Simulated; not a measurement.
# Sc6Sb2Fe, PBE: a self-consistent calculation at fixed positions

Program: an electronic-structure code (development build), plane waves with its own PAW datasets. The cell is strained, with displaced atoms. It was generated, and needn't be a real material.

## Input

Lengths are in Å, energies in eV and positions fractional. Keys for the starting density, mixing and convergence are left out.

```yaml
crystal:
  lattice:
    - [3.798844, 6.61268, -0.00019]
    - [-3.80433, 6.615847, 0.014399]
    - [-0.00757, 0.004257, 3.953313]
  atoms:
    - { symbol: Sc, position: [0.246153, 0.718845, 0.038679] }
    - { symbol: Sc, position: [0.7699, 0.988296, 0.019998] }
    - { symbol: Sc, position: [0.045317, 0.207014, 0.005415] }
    - { symbol: Sb, position: [0.3513, 0.327221, 0.925773] }
    - { symbol: Sb, position: [0.593991, 0.754464, 0.980884] }
    - { symbol: Sc, position: [0.630579, 0.375788, 0.463986] }
    - { symbol: Sc, position: [0.395372, 0.025909, 0.479669] }
    - { symbol: Sc, position: [0.975121, 0.578953, 0.474334] }
    - { symbol: Fe, position: [0.94834, 0.019406, 0.494129] }
kpoints:
  mp_grid: { grid: [3, 3, 5], shift: [0.0, 0.0, 0.0] }
magnetization:
  spin_polarized: false
scf:
  occupations: { method: tetrahedron }
  lower_state_search: "off"
hamiltonian:
  pseudopotentials: { kind: paw }
  xc: pbe
basis:
  ecutwfc: 420
```

## Result

- Free energy: -30267.2781 eV per cell, -3363.0309 eV per atom (its zero depends on the PAW datasets)
- Valence electrons: 112
- k-points at the start of the run: 23
- Spin: not polarised

Electrons near each atom are the smooth valence density's integral over a sphere (radii in Å: Sc 1.40, Sb 1.40, Fe 1.40). The spheres may overlap, only waves up to 11 Å⁻¹ are summed, and the values aren't ionic charges.

| Atom | Electrons |
|---|---|
| Sc 1 | 9.55 |
| Sc 2 | 9.81 |
| Sc 3 | 9.57 |
| Sb 4 | 13.40 |
| Sb 5 | 13.39 |
| Sc 6 | 9.50 |
| Sc 7 | 9.71 |
| Sc 8 | 9.39 |
| Fe 9 | 15.70 |

Long-wave Fourier components of the smooth valence density, as its integral over the cell times exp(-iG·r), in electrons:

| h k l | d, Å | Re | Im |
|---|---|---|---|
| 1 1 0 | 6.614 | 3.02 | 4.52 |
| 0 1 0 | 6.594 | 13.6 | -3.15 |
| 1 0 0 | 6.590 | 1.27 | 1.37 |
| 0 0 1 | 3.953 | 7.35 | -1.36 |
| 1 2 0 | 3.816 | 13.7 | -6.37 |
| 2 1 0 | 3.813 | 14.4 | 9.15 |
| 1 -1 0 | 3.802 | 14.4 | 10.6 |
| 0 1 1 | 3.397 | -1.12 | 4.71 |
| 1 1 1 | 3.397 | -10.9 | -4.28 |
| 1 0 -1 | 3.393 | -16.9 | -5.39 |
| 1 1 -1 | 3.390 | -6.78 | 4.69 |
| 1 0 1 | 3.387 | -10.9 | -12.9 |
| 0 1 -1 | 3.384 | -8.01 | 8.57 |
| 2 2 0 | 3.307 | 10.3 | 11.1 |

This state isn't known to be the ground state.
